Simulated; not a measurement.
# Si2NdSn2, BLYP: a self-consistent calculation at fixed positions

Program: an electronic-structure code (development build), plane waves with its own PAW datasets. The cell is a known structure type with other elements put in, at an estimated volume. It was generated, and needn't be a real material.

## Input

Lengths are in Å, energies in eV and positions fractional. Keys for the starting density, mixing and convergence are left out.

```yaml
crystal:
  lattice:
    - [0.0, 4.397435, 0.0]
    - [4.397435, 0.0, 0.0]
    - [2.198717, 2.198717, -5.489337]
  atoms:
    - { symbol: Si, position: [0.382, 0.382, 0.236] }
    - { symbol: Si, position: [0.618, 0.618, 0.764] }
    - { symbol: Nd, position: [0.0, 0.0, 0.0] }
    - { symbol: Sn, position: [0.75, 0.25, 0.5] }
    - { symbol: Sn, position: [0.25, 0.75, 0.5] }
kpoints:
  mp_grid: { grid: [5, 5, 4], shift: [0.5, 0.5, 0.0] }
magnetization:
  spin_polarized: false
scf:
  occupations: { method: fermi_dirac }
  lower_state_search: "off"
hamiltonian:
  pseudopotentials: { kind: paw }
  xc: blyp
basis:
  ecutwfc: 420
```

## Result

- Free energy: -20707.3568 eV per cell, -4141.4714 eV per atom (its zero depends on the PAW datasets)
- Energy extrapolated to zero smearing: -20707.0707 eV per cell
- Valence electrons: 50
- k-points at the start of the run: 33
- Spin: not polarised

Electrons near each atom are the smooth valence density's integral over a sphere (radii in Å: Si 1.40, Nd 1.40, Sn 1.40). The spheres may overlap, only waves up to 11 Å⁻¹ are summed, and the values aren't ionic charges.

| Atom | Electrons |
|---|---|
| Si 1 | 3.48 |
| Si 2 | 3.48 |
| Nd 3 | 11.56 |
| Sn 4 | 12.55 |
| Sn 5 | 12.55 |

Long-wave Fourier components of the smooth valence density, as its integral over the cell times exp(-iG·r), in electrons:

| h k l | d, Å | Re | Im |
|---|---|---|---|
| 0 0 1 | 5.489 | -11.9 | 0.00 |
| 0 1 0 | 4.082 | 5.88 | 0.00 |
| 0 1 1 | 4.082 | 5.88 | 0.00 |
| 1 0 0 | 4.082 | 5.88 | 0.00 |
| 1 0 1 | 4.082 | 5.88 | 0.00 |
| 1 1 1 | 3.110 | -7.57 | 0.00 |
| 1 -1 0 | 3.110 | -7.57 | 0.00 |
| 0 1 -1 | 2.813 | 7.16 | 0.00 |
| 1 0 -1 | 2.813 | 7.16 | 0.00 |
| 0 1 2 | 2.813 | 7.16 | 0.00 |
| 1 0 2 | 2.813 | 7.16 | 0.00 |
| 0 0 2 | 2.745 | 19.2 | 0.00 |
| 1 1 0 | 2.705 | 20.7 | 0.00 |
| 1 -1 1 | 2.705 | 20.7 | 0.00 |

This state isn't known to be the ground state.
